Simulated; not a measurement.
# Ga2Rh2, PBE: a self-consistent calculation at fixed positions

Program: an electronic-structure code (development build), plane waves with its own PAW datasets. The cell is strained, with displaced atoms. It was generated, and needn't be a real material.

## Input

Lengths are in Å, energies in eV and positions fractional. Keys for the starting density, mixing and convergence are left out.

```yaml
crystal:
  lattice:
    - [3.122528, 0.059679, -3.051229]
    - [0.010855, 3.018888, -0.048823]
    - [2.990953, -0.037968, 2.919654]
  atoms:
    - { symbol: Ga, position: [0.029774, 0.985014, 0.006147] }
    - { symbol: Ga, position: [0.478222, 0.998847, 0.500164] }
    - { symbol: Rh, position: [0.986872, 0.442389, 0.473542] }
    - { symbol: Rh, position: [0.479852, 0.477681, 0.02062] }
kpoints:
  mp_grid: { grid: [4, 6, 4], shift: [0.5, 0.0, 0.0] }
magnetization:
  spin_polarized: false
scf:
  occupations: { method: fermi_dirac }
  lower_state_search: "off"
hamiltonian:
  pseudopotentials: { kind: paw }
  xc: pbe
basis:
  ecutwfc: 420
```

## Result

- Free energy: -20374.0289 eV per cell, -5093.5072 eV per atom (its zero depends on the PAW datasets)
- Energy extrapolated to zero smearing: -20373.9993 eV per cell
- Valence electrons: 60
- k-points at the start of the run: 48
- Spin: not polarised

Electrons near each atom are the smooth valence density's integral over a sphere (radii in Å: Ga 1.40, Rh 1.40). The spheres may overlap, only waves up to 11 Å⁻¹ are summed, and the values aren't ionic charges.

| Atom | Electrons |
|---|---|
| Ga 1 | 12.50 |
| Ga 2 | 12.43 |
| Rh 3 | 16.50 |
| Rh 4 | 16.52 |

Long-wave Fourier components of the smooth valence density, as the integral over the cell of the density times exp(-iG·r), in electrons:

| h k l | d, Å | Re | Im |
|---|---|---|---|
| 1 0 0 | 4.363 | -0.02 | -4.06 |
| 0 0 1 | 4.178 | 0.07 | -4.34 |
| 1 0 1 | 3.054 | -3.48 | -3.50 |
| 0 1 0 | 3.018 | -2.61 | -4.45 |
| 1 0 -1 | 2.982 | -3.08 | -1.92 |
| 1 1 0 | 2.515 | 0.60 | -3.43 |
| 0 1 -1 | 2.468 | 0.08 | 0.38 |
| 1 -1 0 | 2.450 | 0.10 | -0.93 |
| 0 1 1 | 2.425 | -1.21 | 4.69 |
| 2 0 0 | 2.182 | 28.8 | 2.43 |
| 1 1 -1 | 2.156 | 28.6 | 5.58 |
| 1 1 1 | 2.153 | 27.9 | 5.35 |
| 1 -1 1 | 2.140 | 28.7 | -3.24 |
| 0 0 2 | 2.089 | 27.8 | -0.07 |

This state isn't known to be the ground state.
